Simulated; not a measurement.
# NTm, PBE: a self-consistent calculation at fixed positions

Program: an electronic-structure code (development build), plane waves with its own PAW datasets. The cell is a known structure type with other elements put in, then strained and with its atoms displaced. It was generated, and needn't be a real material.

## Input

Lengths are in Å, energies in eV and positions fractional. Keys for the starting density, mixing and convergence are left out.

```yaml
crystal:
  lattice:
    - [-0.021515, 2.36826, 2.361698]
    - [2.329173, 0.007276, 2.332906]
    - [2.349347, 2.359643, -0.012898]
  atoms:
    - { symbol: "N", position: [0.497703, 0.508231, 0.481325] }
    - { symbol: Tm, position: [0.018095, 0.980697, 0.997703] }
kpoints:
  mp_grid: { grid: [7, 7, 7], shift: [0.0, 0.0, 0.0] }
magnetization:
  spin_polarized: false
scf:
  occupations: { method: fermi_dirac, width: 0.0632 }
  lower_state_search: "off"
hamiltonian:
  pseudopotentials: { kind: paw }
  xc: pbe
basis:
  ecutwfc: 420
```

## Result

- Free energy: -13297.7382 eV per cell, -6648.8691 eV per atom (its zero depends on the PAW datasets)
- Energy extrapolated to zero smearing: -13297.6726 eV per cell
- Valence electrons: 28
- k-points at the start of the run: 172
- Spin: not polarised

Electrons near each atom are the smooth valence density's integral over a sphere (radii in Å: N 1.02, Tm 1.40). The spheres may overlap, only waves up to 11 Å⁻¹ are summed, and the values aren't ionic charges.

| Atom | Electrons |
|---|---|
| N 1 | 4.88 |
| Tm 2 | 21.18 |

Long-wave Fourier components of the smooth valence density, as its integral over the cell times exp(-iG·r), in electrons:

| h k l | d, Å | Re | Im |
|---|---|---|---|
| 1 0 0 | 2.742 | 11.6 | -1.74 |
| 0 0 1 | 2.728 | 11.7 | -0.16 |
| 1 1 1 | 2.708 | 11.6 | 0.07 |
| 0 1 0 | 2.697 | 11.5 | 1.95 |
| 1 0 1 | 2.360 | 16.0 | -0.95 |
| 1 1 0 | 2.353 | 16.0 | 0.00 |
| 0 1 1 | 2.350 | 15.9 | 1.97 |
| 1 0 -1 | 1.678 | 10.7 | -1.34 |
| 2 1 1 | 1.672 | 10.7 | -0.72 |
| 1 -1 0 | 1.666 | 10.4 | -2.07 |
| 1 1 2 | 1.665 | 10.6 | 0.61 |
| 0 1 -1 | 1.661 | 10.6 | 0.76 |
| 1 2 1 | 1.648 | 10.4 | 1.35 |
| 2 1 0 | 1.429 | 6.60 | -0.77 |

This state isn't known to be the ground state.
